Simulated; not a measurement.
# O2Na2H2, a composed functional: a self-consistent calculation at fixed positions

Program: an electronic-structure code (development build), plane waves with its own PAW datasets. The cell is a slab in vacuum. It was generated, and needn't be a real material.

## Input

Lengths are in Å, energies in eV and positions fractional. Keys for the starting density, mixing and convergence are left out.

```yaml
crystal:
  lattice:
    - [3.479566, 0.0, 0.0]
    - [1.327982, -5.684115, 0.0]
    - [0.0, 0.0, 11.97043]
  atoms:
    - { symbol: O, position: [0.917672, 0.229661, 0.069675] }
    - { symbol: O, position: [0.102351, 0.767, 0.212945] }
    - { symbol: Na, position: [0.508809, 0.82191, 0.068546] }
    - { symbol: Na, position: [0.529925, 0.170927, 0.213828] }
    - { symbol: H, position: [0.648433, 0.395584, 0.06338] }
    - { symbol: H, position: [0.342037, 0.628698, 0.212054] }
kpoints:
  mp_grid: { grid: [5, 3, 1], shift: [0.5, 0.5, 0.0] }
magnetization:
  spin_polarized: false
scf:
  occupations: { method: fermi_dirac, width: 0.0597 }
  lower_state_search: "off"
hamiltonian:
  pseudopotentials: { kind: paw }
  xc: { exchange: r2scan, correlation: pbe }
basis:
  ecutwfc: 500
```

## Result

- Free energy: -4146.2400 eV per cell, -691.0400 eV per atom (its zero depends on the PAW datasets)
- Energy extrapolated to zero smearing: -4146.2400 eV per cell
- Valence electrons: 32
- k-points at the start of the run: 8
- Spin: not polarised

Electrons near each atom are the smooth valence density's integral over a sphere (radii in Å: O 0.95, Na 1.40, H 0.66). The spheres may overlap, only waves up to 11 Å⁻¹ are summed, and the values aren't ionic charges.

| Atom | Electrons |
|---|---|
| O 1 | 5.60 |
| O 2 | 5.74 |
| Na 3 | 8.21 |
| Na 4 | 8.22 |
| H 5 | 0.69 |
| H 6 | 0.96 |

Long-wave Fourier components of the smooth valence density, as its integral over the cell times exp(-iG·r), in electrons:

| h k l | d, Å | Re | Im |
|---|---|---|---|
| 0 0 1 | 11.970 | 17.8 | -21.8 |
| 0 0 2 | 5.985 | -3.65 | -17.8 |
| 0 1 0 | 5.684 | 7.44 | 0.27 |
| 0 1 1 | 5.135 | 4.02 | -4.77 |
| 0 1 -1 | 5.135 | 4.09 | 5.65 |
| 0 1 2 | 4.122 | -0.72 | -3.20 |
| 0 1 -2 | 4.122 | -1.50 | 5.19 |
| 0 0 3 | 3.990 | -5.02 | -2.60 |
| 1 0 0 | 3.388 | -5.99 | 1.13 |
| 0 1 3 | 3.266 | 0.42 | 0.42 |
| 0 1 -3 | 3.266 | -3.06 | 1.21 |
| 1 0 1 | 3.260 | -4.07 | 6.67 |
| 1 0 -1 | 3.260 | -2.66 | -1.75 |
| 1 1 0 | 3.254 | 1.84 | 0.20 |

This state isn't known to be the ground state.
